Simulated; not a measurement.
# SeC2OF6, a composed functional: a self-consistent calculation at fixed positions

Program: an electronic-structure code (development build), plane waves with its own PAW datasets. The system is an isolated atom, molecule or cluster in a periodic box.

## Input

Lengths are in Å, energies in eV and positions fractional. Keys for the starting density, mixing and convergence are left out.

```yaml
crystal:
  lattice:
    - [11.312254, 0.0, 0.0]
    - [0.0, 10.856383, 0.0]
    - [0.0, 0.0, 10.957422]
  atoms:
    - { symbol: Se, position: [0.531956358, 0.333821158, 0.501561056] }
    - { symbol: C, position: [0.492105989, 0.49997498, 0.452898379] }
    - { symbol: O, position: [0.434597219, 0.568351397, 0.540662095] }
    - { symbol: C, position: [0.609460546, 0.56220244, 0.428770809] }
    - { symbol: F, position: [0.502862871, 0.367415846, 0.669257046] }
    - { symbol: F, position: [0.423247853, 0.478704741, 0.357783391] }
    - { symbol: F, position: [0.320368519, 0.535455805, 0.551252221] }
    - { symbol: F, position: [0.578390573, 0.666178842, 0.375140452] }
    - { symbol: F, position: [0.679631481, 0.565807902, 0.515184314] }
    - { symbol: F, position: [0.655607814, 0.496998071, 0.330742954] }
kpoints:
  mp_grid: { grid: [1, 1, 1], shift: [0.0, 0.0, 0.0] }
magnetization:
  spin_polarized: false
scf:
  occupations: { method: fixed }
  lower_state_search: "off"
hamiltonian:
  pseudopotentials: { kind: paw }
  xc: { exchange: { slater: 0.24, pbe: 0.76 }, correlation: pbesol }
basis:
  ecutwfc: 420
```

## Result

- Free energy: -11321.1922 eV per cell, -1132.1192 eV per atom (its zero depends on the PAW datasets)
- Valence electrons: 72
- k-points at the start of the run: 1
- Spin: not polarised

Electrons near each atom are the smooth valence density's integral over a sphere (radii in Å: Se 1.40, C 1.06, O 0.95, F 0.96). The spheres may overlap, only waves up to 11 Å⁻¹ are summed, and the values aren't ionic charges.

| Atom | Electrons |
|---|---|
| Se 1 | 15.17 |
| C 2 | 5.29 |
| O 3 | 5.96 |
| C 4 | 6.22 |
| F 5 | 6.60 |
| F 6 | 6.87 |
| F 7 | 6.78 |
| F 8 | 6.89 |
| F 9 | 6.96 |
| F 10 | 6.82 |

Long-wave Fourier components of the smooth valence density, as its integral over the cell times exp(-iG·r), in electrons:

| h k l | d, Å | Re | Im |
|---|---|---|---|
| 1 0 0 | 11.312 | -55.9 | 8.75 |
| 0 0 1 | 10.957 | -57.1 | -8.35 |
| 0 1 0 | 10.856 | -55.0 | -5.44 |
| 1 0 1 | 7.870 | 51.5 | -0.21 |
| 1 0 -1 | 7.870 | 36.7 | -11.6 |
| 1 1 0 | 7.833 | 39.4 | 3.22 |
| 1 -1 0 | 7.833 | 42.2 | -13.5 |
| 0 1 1 | 7.712 | 50.2 | 12.1 |
| 0 1 -1 | 7.712 | 36.0 | -3.62 |
| 1 1 1 | 6.372 | -44.2 | -6.45 |
| 1 1 -1 | 6.372 | -18.1 | -1.46 |
| 1 -1 1 | 6.372 | -31.4 | 1.28 |
| 1 -1 -1 | 6.372 | -33.1 | 18.3 |
| 2 0 0 | 5.656 | 23.6 | -10.6 |

This state isn't known to be the ground state.
